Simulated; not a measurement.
# O8K5Bi2, r2SCAN: a self-consistent calculation at fixed positions

Program: an electronic-structure code (development build), plane waves with its own PAW datasets. The cell is a crystal's, with a point defect. It was generated, and needn't be a real material.

## Input

Lengths are in Å, energies in eV and positions fractional. Keys for the starting density, mixing and convergence are left out.

```yaml
crystal:
  lattice:
    - [6.239973, -0.028441, 0.06277]
    - [-1.728351, 6.190901, -0.073806]
    - [-0.753874, -1.862974, 7.17007]
  atoms:
    - { symbol: O, position: [0.018429, 0.110808, 0.23317] }
    - { symbol: O, position: [0.991863, 0.887205, 0.777948] }
    - { symbol: K, position: [0.831469, 0.194683, 0.803095] }
    - { symbol: O, position: [0.192903, 0.537204, 0.402777] }
    - { symbol: O, position: [0.800715, 0.45077, 0.592878] }
    - { symbol: O, position: [0.755372, 0.471137, 0.154457] }
    - { symbol: O, position: [0.241891, 0.52765, 0.864044] }
    - { symbol: Bi, position: [0.864617, 0.319287, 0.308513] }
    - { symbol: Bi, position: [0.135779, 0.699582, 0.687889] }
    - { symbol: K, position: [0.345556, 0.266601, 0.564412] }
    - { symbol: K, position: [0.651586, 0.75118, 0.452802] }
    - { symbol: O, position: [0.543534, 0.044646, 0.297979] }
    - { symbol: O, position: [0.443227, 0.944044, 0.729758] }
    - { symbol: K, position: [0.306136, 0.184862, 0.038089] }
    - { symbol: K, position: [0.685245, 0.762841, 0.961541] }
kpoints:
  mp_grid: { grid: [3, 3, 3], shift: [0.5, 0.5, 0.5] }
magnetization:
  spin_polarized: false
scf:
  occupations: { method: fermi_dirac }
  lower_state_search: "off"
hamiltonian:
  pseudopotentials: { kind: paw }
  xc: r2scan
basis:
  ecutwfc: 500
```

## Result

- Free energy: -37078.1548 eV per cell, -2471.8770 eV per atom (its zero depends on the PAW datasets)
- Energy extrapolated to zero smearing: -37078.0136 eV per cell
- Valence electrons: 123
- k-points at the start of the run: 14
- Spin: not polarised

Electrons near each atom are the smooth valence density's integral over a sphere (radii in Å: O 0.95, K 1.40, Bi 1.40). The spheres may overlap, only waves up to 11 Å⁻¹ are summed, and the values aren't ionic charges.

| Atom | Electrons |
|---|---|
| O 1 | 5.71 |
| O 2 | 5.91 |
| K 3 | 7.95 |
| O 4 | 5.63 |
| O 5 | 5.65 |
| O 6 | 5.72 |
| O 7 | 5.58 |
| Bi 8 | 13.53 |
| Bi 9 | 13.59 |
| K 10 | 7.89 |
| K 11 | 7.88 |
| O 12 | 5.46 |
| O 13 | 5.62 |
| K 14 | 7.91 |
| K 15 | 7.88 |

Long-wave Fourier components of the smooth valence density, as its integral over the cell times exp(-iG·r), in electrons:

| h k l | d, Å | Re | Im |
|---|---|---|---|
| 0 0 1 | 7.160 | -9.70 | 7.69 |
| 0 1 0 | 5.970 | -6.15 | -5.78 |
| 1 0 0 | 5.923 | 10.3 | 5.39 |
| 0 1 -1 | 5.316 | 31.4 | -4.69 |
| 1 -1 0 | 5.035 | -13.7 | 2.95 |
| 1 0 -1 | 4.977 | -16.9 | -1.48 |
| 1 -1 1 | 4.287 | 17.9 | -2.95 |
| 1 0 1 | 4.239 | 14.4 | 3.13 |
| 0 1 1 | 4.091 | -12.1 | 1.71 |
| 1 -1 -1 | 3.969 | 7.59 | 3.00 |
| 1 1 -1 | 3.692 | 20.7 | -8.92 |
| 1 1 0 | 3.684 | -6.98 | -4.13 |
| 0 0 2 | 3.580 | -16.2 | 4.95 |
| 0 1 -2 | 3.498 | -9.28 | 3.02 |

This state isn't known to be the ground state.
